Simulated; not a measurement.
# TiRb2Cl6, PBE: a self-consistent calculation at fixed positions

Program: an electronic-structure code (development build), plane waves with its own PAW datasets. The cell is strained, with displaced atoms. It was generated, and needn't be a real material.

## Input

Lengths are in Å, energies in eV and positions fractional. Keys for the starting density, mixing and convergence are left out.

```yaml
crystal:
  lattice:
    - [0.007479, 4.768529, 4.766708]
    - [4.779198, -0.003458, 4.777645]
    - [4.781066, 4.781333, -0.005325]
  atoms:
    - { symbol: Ti, position: [0.994666, 0.993278, 0.999771] }
    - { symbol: Rb, position: [0.255718, 0.241703, 0.251205] }
    - { symbol: Rb, position: [0.719074, 0.769712, 0.757679] }
    - { symbol: Cl, position: [0.748104, 0.237605, 0.24837] }
    - { symbol: Cl, position: [0.231342, 0.771583, 0.243071] }
    - { symbol: Cl, position: [0.24314, 0.752245, 0.754032] }
    - { symbol: Cl, position: [0.774283, 0.227739, 0.762164] }
    - { symbol: Cl, position: [0.227975, 0.244163, 0.76727] }
    - { symbol: Cl, position: [0.779566, 0.759384, 0.245202] }
kpoints:
  mp_grid: { grid: [3, 3, 3], shift: [0.0, 0.5, 0.5] }
magnetization:
  spin_polarized: false
scf:
  occupations: { method: cold, width: 0.1449 }
  lower_state_search: "off"
hamiltonian:
  pseudopotentials: { kind: paw }
  xc: pbe
basis:
  ecutwfc: 420
```

## Result

- Free energy: -15526.8267 eV per cell, -1725.2030 eV per atom (its zero depends on the PAW datasets)
- Energy extrapolated to zero smearing: -15526.8267 eV per cell
- Valence electrons: 72
- k-points at the start of the run: 14
- Spin: not polarised

Electrons near each atom are the smooth valence density's integral over a sphere (radii in Å: Ti 1.40, Rb 1.40, Cl 1.28). The spheres may overlap, only waves up to 11 Å⁻¹ are summed, and the values aren't ionic charges.

| Atom | Electrons |
|---|---|
| Ti 1 | 11.51 |
| Rb 2 | 7.47 |
| Rb 3 | 7.47 |
| Cl 4 | 6.27 |
| Cl 5 | 6.28 |
| Cl 6 | 6.26 |
| Cl 7 | 6.31 |
| Cl 8 | 6.28 |
| Cl 9 | 6.33 |

Long-wave Fourier components of the smooth valence density, as its integral over the cell times exp(-iG·r), in electrons:

| h k l | d, Å | Re | Im |
|---|---|---|---|
| 0 0 1 | 5.522 | 11.9 | -0.05 |
| 0 1 0 | 5.520 | 13.8 | 0.35 |
| 1 1 1 | 5.514 | 12.8 | 0.54 |
| 1 0 0 | 5.503 | 11.9 | 0.07 |
| 1 0 1 | 4.777 | 7.74 | -0.41 |
| 0 1 1 | 4.776 | 7.52 | 0.26 |
| 1 1 0 | 4.775 | 7.76 | 1.01 |
| 0 1 -1 | 3.383 | 9.37 | 0.19 |
| 1 1 2 | 3.381 | 9.13 | -0.38 |
| 1 2 1 | 3.379 | 9.28 | 0.51 |
| 1 0 -1 | 3.375 | 9.20 | 0.85 |
| 1 -1 0 | 3.374 | 9.16 | 1.10 |
| 2 1 1 | 3.371 | 9.56 | 3.58 |
| 1 0 2 | 2.884 | 5.80 | 0.38 |

This state isn't known to be the ground state.
